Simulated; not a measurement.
# EuReO6Ba2, PBE: a self-consistent calculation at fixed positions

Program: an electronic-structure code (development build), plane waves with its own PAW datasets. The cell is disordered. It was generated, and needn't be a real material.

## Input

Lengths are in Å, energies in eV and positions fractional. Keys for the starting density, mixing and convergence are left out.

```yaml
crystal:
  lattice:
    - [5.557806, 0.758817, 0.471481]
    - [-0.357369, 5.61185, -0.401141]
    - [-0.099618, -0.073675, 5.25991]
  atoms:
    - { symbol: Eu, position: [0.446383, 0.942402, 0.812284] }
    - { symbol: Re, position: [0.186084, 0.603761, 0.475513] }
    - { symbol: O, position: [0.707437, 0.837162, 0.159414] }
    - { symbol: O, position: [0.309609, 0.355372, 0.743383] }
    - { symbol: O, position: [0.554403, 0.704293, 0.389697] }
    - { symbol: O, position: [0.379185, 0.36297, 0.158828] }
    - { symbol: O, position: [0.892125, 0.875944, 0.757759] }
    - { symbol: O, position: [0.582655, 0.204133, 0.315841] }
    - { symbol: Ba, position: [0.041245, 0.098617, 0.314791] }
    - { symbol: Ba, position: [0.797026, 0.442187, 0.864226] }
kpoints:
  mp_grid: { grid: [3, 3, 4], shift: [0.5, 0.0, 0.0] }
magnetization:
  spin_polarized: false
scf:
  occupations: { method: fermi_dirac }
  lower_state_search: "off"
hamiltonian:
  pseudopotentials: { kind: paw }
  xc: pbe
basis:
  ecutwfc: 420
```

## Result

- Free energy: -34924.4042 eV per cell, -3492.4404 eV per atom (its zero depends on the PAW datasets)
- Energy extrapolated to zero smearing: -34923.9101 eV per cell
- Valence electrons: 88
- k-points at the start of the run: 19
- Spin: not polarised

Electrons near each atom are the smooth valence density's integral over a sphere (radii in Å: Eu 1.40, Re 1.40, O 0.95, Ba 1.40). The spheres may overlap, only waves up to 11 Å⁻¹ are summed, and the values aren't ionic charges.

| Atom | Electrons |
|---|---|
| Eu 1 | 14.73 |
| Re 2 | 13.38 |
| O 3 | 5.48 |
| O 4 | 5.51 |
| O 5 | 5.46 |
| O 6 | 5.47 |
| O 7 | 5.49 |
| O 8 | 5.43 |
| Ba 9 | 7.50 |
| Ba 10 | 7.43 |

Long-wave Fourier components of the smooth valence density, as the integral over the cell of the density times exp(-iG·r), in electrons:

| h k l | d, Å | Re | Im |
|---|---|---|---|
| 1 0 0 | 5.604 | -12.6 | -6.55 |
| 0 1 0 | 5.603 | 2.15 | 5.93 |
| 0 0 1 | 5.230 | -5.56 | 2.87 |
| 1 1 0 | 4.112 | -9.23 | 9.10 |
| 0 1 -1 | 4.004 | 12.8 | -10.5 |
| 1 0 1 | 3.962 | -2.76 | 9.56 |
| 1 -1 0 | 3.828 | -1.09 | 7.73 |
| 1 0 -1 | 3.698 | -9.44 | 10.6 |
| 0 1 1 | 3.665 | 3.09 | -0.75 |
| 1 -1 1 | 3.261 | 9.36 | -16.4 |
| 1 1 -1 | 3.255 | -13.8 | 1.19 |
| 1 1 1 | 3.210 | -3.62 | -15.4 |
| 1 -1 -1 | 2.942 | -0.24 | 2.14 |
| 2 0 0 | 2.802 | 1.53 | 3.21 |

This state isn't known to be the ground state. Spin polarisation was switched off, and a magnetic state may lie much lower.
